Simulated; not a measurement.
# Br16Au4Al4, r2SCAN: a self-consistent calculation at fixed positions

Program: an electronic-structure code (development build), plane waves with its own PAW datasets. The cell is a crystal's, with a point defect. It was generated, and needn't be a real material.

## Input

Lengths are in Å, energies in eV and positions fractional. Keys for the starting density, mixing and convergence are left out.

```yaml
crystal:
  lattice:
    - [11.623884, 0.025083, 0.166418]
    - [0.012541, 5.766632, 0.008228]
    - [5.965882, 0.027764, 11.187744]
  atoms:
    - { symbol: Br, position: [0.99591, 0.49405, 0.498861] }
    - { symbol: Au, position: [0.512368, 0.520426, 0.488977] }
    - { symbol: Au, position: [0.240102, 0.512062, 0.009607] }
    - { symbol: Au, position: [0.742628, 0.490952, 0.996139] }
    - { symbol: Al, position: [0.121902, 0.003466, 0.2513] }
    - { symbol: Al, position: [0.634932, 0.973819, 0.247793] }
    - { symbol: Al, position: [0.123267, 0.518936, 0.750613] }
    - { symbol: Al, position: [0.622133, 0.502157, 0.756244] }
    - { symbol: Br, position: [0.177793, 0.219897, 0.377833] }
    - { symbol: Br, position: [0.695949, 0.219702, 0.368792] }
    - { symbol: Br, position: [0.282368, 0.269389, 0.630543] }
    - { symbol: Br, position: [0.796835, 0.248335, 0.629636] }
    - { symbol: Br, position: [0.435948, 0.79123, 0.37171] }
    - { symbol: Br, position: [0.937809, 0.765621, 0.372445] }
    - { symbol: Br, position: [0.07205, 0.758294, 0.625589] }
    - { symbol: Br, position: [0.575308, 0.754212, 0.627458] }
    - { symbol: Br, position: [0.29324, 0.745825, 0.131348] }
    - { symbol: Br, position: [0.805958, 0.799357, 0.13016] }
    - { symbol: Au, position: [0.169261, 0.752588, 0.869979] }
    - { symbol: Br, position: [0.684421, 0.740217, 0.867693] }
    - { symbol: Br, position: [0.067471, 0.190718, 0.123179] }
    - { symbol: Br, position: [0.578308, 0.220075, 0.128693] }
    - { symbol: Br, position: [0.448634, 0.26086, 0.862884] }
    - { symbol: Br, position: [0.93385, 0.270738, 0.890584] }
kpoints:
  mp_grid: { grid: [2, 3, 2], shift: [0.0, 0.0, 0.5] }
magnetization:
  spin_polarized: false
scf:
  occupations: { method: fermi_dirac }
  lower_state_search: "off"
hamiltonian:
  pseudopotentials: { kind: paw }
  xc: r2scan
total_charge: 2
basis:
  ecutwfc: 500
```

## Result

- Free energy: -99519.8040 eV per cell, -4146.6585 eV per atom (its zero depends on the PAW datasets)
- Energy extrapolated to zero smearing: -99519.5391 eV per cell
- Valence electrons: 198
- k-points at the start of the run: 6
- Spin: not polarised

Electrons near each atom are the smooth valence density's integral over a sphere (radii in Å: Br 1.40, Au 1.40, Al 1.40). The spheres may overlap, only waves up to 11 Å⁻¹ are summed, and the values aren't ionic charges.

| Atom | Electrons |
|---|---|
| Br 1 | 6.03 |
| Au 2 | 17.71 |
| Au 3 | 17.86 |
| Au 4 | 17.96 |
| Al 5 | 2.27 |
| Al 6 | 2.52 |
| Al 7 | 2.37 |
| Al 8 | 2.23 |
| Br 9 | 6.08 |
| Br 10 | 6.10 |
| Br 11 | 6.12 |
| Br 12 | 6.06 |
| Br 13 | 6.13 |
| Br 14 | 6.07 |
| Br 15 | 6.06 |
| Br 16 | 6.09 |
| Br 17 | 6.24 |
| Br 18 | 6.24 |
| Au 19 | 17.81 |
| Br 20 | 6.17 |
| Br 21 | 6.15 |
| Br 22 | 6.21 |
| Br 23 | 6.13 |
| Br 24 | 6.20 |

Long-wave Fourier components of the smooth valence density, as its integral over the cell times exp(-iG·r), in electrons:

| h k l | d, Å | Re | Im |
|---|---|---|---|
| 0 0 1 | 11.101 | 19.9 | 6.57 |
| 1 0 1 | 10.417 | 22.8 | -3.07 |
| 1 0 0 | 10.178 | -3.34 | -7.17 |
| 1 0 2 | 6.324 | -2.80 | 4.67 |
| 1 0 -1 | 6.164 | 9.27 | -11.2 |
| 2 0 1 | 5.810 | -47.4 | -11.9 |
| 0 1 0 | 5.767 | -47.2 | 14.0 |
| 0 0 2 | 5.551 | 43.1 | 11.9 |
| 2 0 2 | 5.208 | -3.87 | 5.27 |
| 0 1 1 | 5.123 | -18.9 | -5.60 |
| 0 1 -1 | 5.112 | -3.83 | 16.2 |
| 2 0 0 | 5.089 | -20.0 | -27.3 |
| 1 1 1 | 5.056 | -2.79 | 12.5 |
| 1 -1 1 | 5.034 | -12.6 | -12.1 |

This state isn't known to be the ground state.
